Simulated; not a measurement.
# Au2Cu2, PBEsol: a self-consistent calculation at fixed positions

Program: an electronic-structure code (development build), plane waves with its own PAW datasets. The cell matches entry 9004223 of the Crystallography Open Database, at 1.016 times its volume per atom.

## Input

Lengths are in Å, energies in eV and positions fractional. Keys for the starting density, mixing and convergence are left out.

```yaml
crystal:
  lattice:
    - [2.8149378, 2.8149378, 0.0]
    - [2.8149378, -2.8149378, 0.0]
    - [0.0, 0.0, 3.68957918]
  atoms:
    - { symbol: Au, position: [0.0, 0.0, 0.0] }
    - { symbol: Au, position: [0.5, 0.5, 0.0] }
    - { symbol: Cu, position: [0.0, 0.5, 0.5] }
    - { symbol: Cu, position: [0.5, 0.0, 0.5] }
kpoints:
  mp_grid: { grid: [5, 5, 5], shift: [0.0, 0.0, 0.0] }
magnetization:
  spin_polarized: false
scf:
  occupations: { method: fermi_dirac }
hamiltonian:
  pseudopotentials: { kind: paw }
  xc: pbesol
basis:
  ecutwfc: 420
```

## Result

- Free energy: -39191.8578 eV per cell, -9797.9645 eV per atom (its zero depends on the PAW datasets)
- Energy extrapolated to zero smearing: -39191.8131 eV per cell
- Valence electrons: 76
- k-points at the start of the run: 18
- Spin: not polarised

Electrons near each atom are the smooth valence density's integral over a sphere (radii in Å: Au 1.40, Cu 1.40). The spheres may overlap, only waves up to 11 Å⁻¹ are summed, and the values aren't ionic charges.

| Atom | Electrons |
|---|---|
| Au 1 | 18.00 |
| Au 2 | 18.00 |
| Cu 3 | 18.52 |
| Cu 4 | 18.52 |

Long-wave Fourier components of the smooth valence density, as its integral over the cell times exp(-iG·r), in electrons:

| h k l | d, Å | Re | Im |
|---|---|---|---|
| 0 0 1 | 3.690 | -4.29 | 0.00 |
| 1 1 0 | 2.815 | -6.23 | 0.00 |
| 1 -1 0 | 2.815 | -6.23 | 0.00 |
| 1 1 1 | 2.238 | 41.4 | 0.00 |
| 1 1 -1 | 2.238 | 41.4 | 0.00 |
| 1 -1 1 | 2.238 | 41.4 | 0.00 |
| 1 -1 -1 | 2.238 | 41.4 | 0.00 |
| 0 2 0 | 1.990 | 36.6 | 0.00 |
| 2 0 0 | 1.990 | 36.6 | 0.00 |
| 0 0 2 | 1.845 | 33.4 | 0.00 |
| 0 2 1 | 1.752 | -9.35 | 0.00 |
| 0 2 -1 | 1.752 | -9.35 | 0.00 |
| 2 0 1 | 1.752 | -9.35 | 0.00 |
| 2 0 -1 | 1.752 | -9.35 | 0.00 |

This state isn't known to be the ground state.
